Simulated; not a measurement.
# F2Ba2O2Ti, r2SCAN +U: a self-consistent calculation at fixed positions

Program: an electronic-structure code (development build), plane waves with its own PAW datasets. The cell is a known structure type with other elements put in, at an estimated volume. It was generated, and needn't be a real material.

## Input

Lengths are in Å, energies in eV and positions fractional. Keys for the starting density, mixing and convergence are left out.

```yaml
crystal:
  lattice:
    - [0.0, 4.140035, 0.0]
    - [4.140035, 0.0, 0.0]
    - [2.070017, 2.070017, -7.023348]
  atoms:
    - { symbol: F, position: [0.75, 0.25, 0.5] }
    - { symbol: F, position: [0.25, 0.75, 0.5] }
    - { symbol: Ba, position: [0.3652, 0.3652, 0.2696] }
    - { symbol: Ba, position: [0.6348, 0.6348, 0.7304] }
    - { symbol: O, position: [0.5, 0.0, 0.0] }
    - { symbol: O, position: [0.0, 0.5, 0.0] }
    - { symbol: Ti, position: [0.0, 0.0, 0.0] }
kpoints:
  mp_grid: { grid: [5, 5, 3], shift: [0.5, 0.5, 0.5] }
magnetization:
  spin_polarized: true
scf:
  occupations: { method: fermi_dirac }
hamiltonian:
  pseudopotentials: { kind: paw }
  xc: r2scan
  hubbard:
    projectors: all-electron-ortho-atomic
    sites: [{ species: Ti, l: d, u: 5.28, j: 0.91 }]
    double_counting: amf
basis:
  ecutwfc: 500
```

## Result

- Free energy: -17203.9767 eV per cell, -2457.7110 eV per atom (its zero depends on the PAW datasets)
- Energy extrapolated to zero smearing: -17203.9767 eV per cell
- Valence electrons: 58
- k-points at the start of the run: 24
- Spin: collinear, with every site's spin moment under 0.01 μB

Electrons near each atom are the smooth valence density's integral over a sphere (radii in Å: F 0.96, Ba 1.40, O 0.95, Ti 1.40). The spheres may overlap, only waves up to 11 Å⁻¹ are summed, and the values aren't ionic charges.

| Atom | Electrons |
|---|---|
| F 1 | 6.75 |
| F 2 | 6.75 |
| Ba 3 | 7.41 |
| Ba 4 | 7.41 |
| O 5 | 5.72 |
| O 6 | 5.72 |
| Ti 7 | 11.18 |

Eigenvalues of the Hubbard occupation matrices (spin up; spin down):

- Ti 7 3d: 0.04 0.07 0.12 0.23 0.89; 0.04 0.07 0.12 0.23 0.89

Long-wave Fourier components of the smooth valence density, as its integral over the cell times exp(-iG·r), in electrons:

| h k l | d, Å | Re | Im |
|---|---|---|---|
| 0 0 1 | 7.023 | 6.82 | 0.00 |
| 0 1 0 | 3.971 | 1.81 | 0.00 |
| 0 1 1 | 3.971 | 1.81 | 0.00 |
| 1 0 0 | 3.971 | 1.81 | 0.00 |
| 1 0 1 | 3.971 | 1.81 | 0.00 |
| 0 0 2 | 3.512 | 21.5 | 0.00 |
| 0 1 2 | 3.102 | 13.6 | 0.00 |
| 0 1 -1 | 3.102 | 13.6 | 0.00 |
| 1 0 2 | 3.102 | 13.6 | 0.00 |
| 1 0 -1 | 3.102 | 13.6 | 0.00 |
| 1 1 1 | 2.927 | -6.27 | 0.00 |
| 1 -1 0 | 2.927 | -6.11 | 0.00 |
| 1 -1 1 | 2.702 | 8.09 | 0.00 |
| 1 -1 -1 | 2.702 | 8.09 | 0.00 |

This state isn't known to be the ground state.
